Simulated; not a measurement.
# Ir3CeB2, a composed functional: a self-consistent calculation at fixed positions

Program: an electronic-structure code (development build), plane waves with its own PAW datasets. The cell is a known structure type with other elements put in, at an estimated volume. It was generated, and needn't be a real material.

## Input

Lengths are in Å, energies in eV and positions fractional. Keys for the starting density, mixing and convergence are left out.

```yaml
crystal:
  lattice:
    - [2.769974, 4.797736, 0.0]
    - [-2.769974, 4.797736, 0.0]
    - [0.0, 0.0, 3.282283]
  atoms:
    - { symbol: Ir, position: [0.5, 0.5, 0.5] }
    - { symbol: Ir, position: [0.5, 0.0, 0.5] }
    - { symbol: Ir, position: [0.0, 0.5, 0.5] }
    - { symbol: Ce, position: [0.0, 0.0, 0.0] }
    - { symbol: B, position: [0.3333, 0.3334, 0.0] }
    - { symbol: B, position: [0.6666, 0.6667, 0.0] }
kpoints:
  mp_grid: { grid: [2, 2, 3], shift: [0, 0, 0] }
magnetization:
  spin_polarized: false
scf:
  occupations: { method: fermi_dirac, width: 0.011 }
hamiltonian:
  pseudopotentials: { kind: paw }
  xc: { exchange: pbesol, correlation: pbesol, exx: { coeff: 0.368 } }
basis:
  ecutwfc: 420
```

## Result

The hybrid ran on the mesh above. Its free energy and density were then corrected to a 4×4×6 mesh, by adding the change that a PBEsol run showed between the two meshes.

- Free energy: -42397.5331 eV per cell, -7066.2555 eV per atom (its zero depends on the PAW datasets)
- Valence electrons: 69
- k-points at the start of the run: 6
- Spin: not polarised

Electrons near each atom are the smooth valence density's integral over a sphere (radii in Å: Ir 1.40, Ce 1.40, B 1.15). The spheres may overlap, only waves up to 11 Å⁻¹ are summed, and the values aren't ionic charges.

| Atom | Electrons |
|---|---|
| Ir 1 | 16.20 |
| Ir 2 | 16.21 |
| Ir 3 | 16.21 |
| Ce 4 | 9.13 |
| B 5 | 2.85 |
| B 6 | 2.85 |

Long-wave Fourier components of the smooth valence density, as its integral over the cell times exp(-iG·r), in electrons:

| h k l | d, Å | Re | Im |
|---|---|---|---|
| 1 1 0 | 4.798 | -7.97 | 0.00 |
| 0 1 0 | 4.798 | -7.99 | 0.00 |
| 1 0 0 | 4.798 | -7.99 | 0.00 |
| 0 0 1 | 3.282 | -24.3 | 0.00 |
| 1 2 0 | 2.770 | -3.39 | 0.00 |
| 2 1 0 | 2.770 | -3.39 | 0.00 |
| 1 -1 0 | 2.770 | -3.46 | 0.00 |
| 1 1 1 | 2.709 | 11.4 | 0.00 |
| 1 1 -1 | 2.709 | 11.4 | 0.00 |
| 0 1 1 | 2.709 | 11.4 | 0.00 |
| 0 1 -1 | 2.709 | 11.4 | 0.00 |
| 1 0 1 | 2.709 | 11.4 | 0.00 |
| 1 0 -1 | 2.709 | 11.4 | 0.00 |
| 2 2 0 | 2.399 | 24.6 | 0.00 |

This state isn't known to be the ground state.
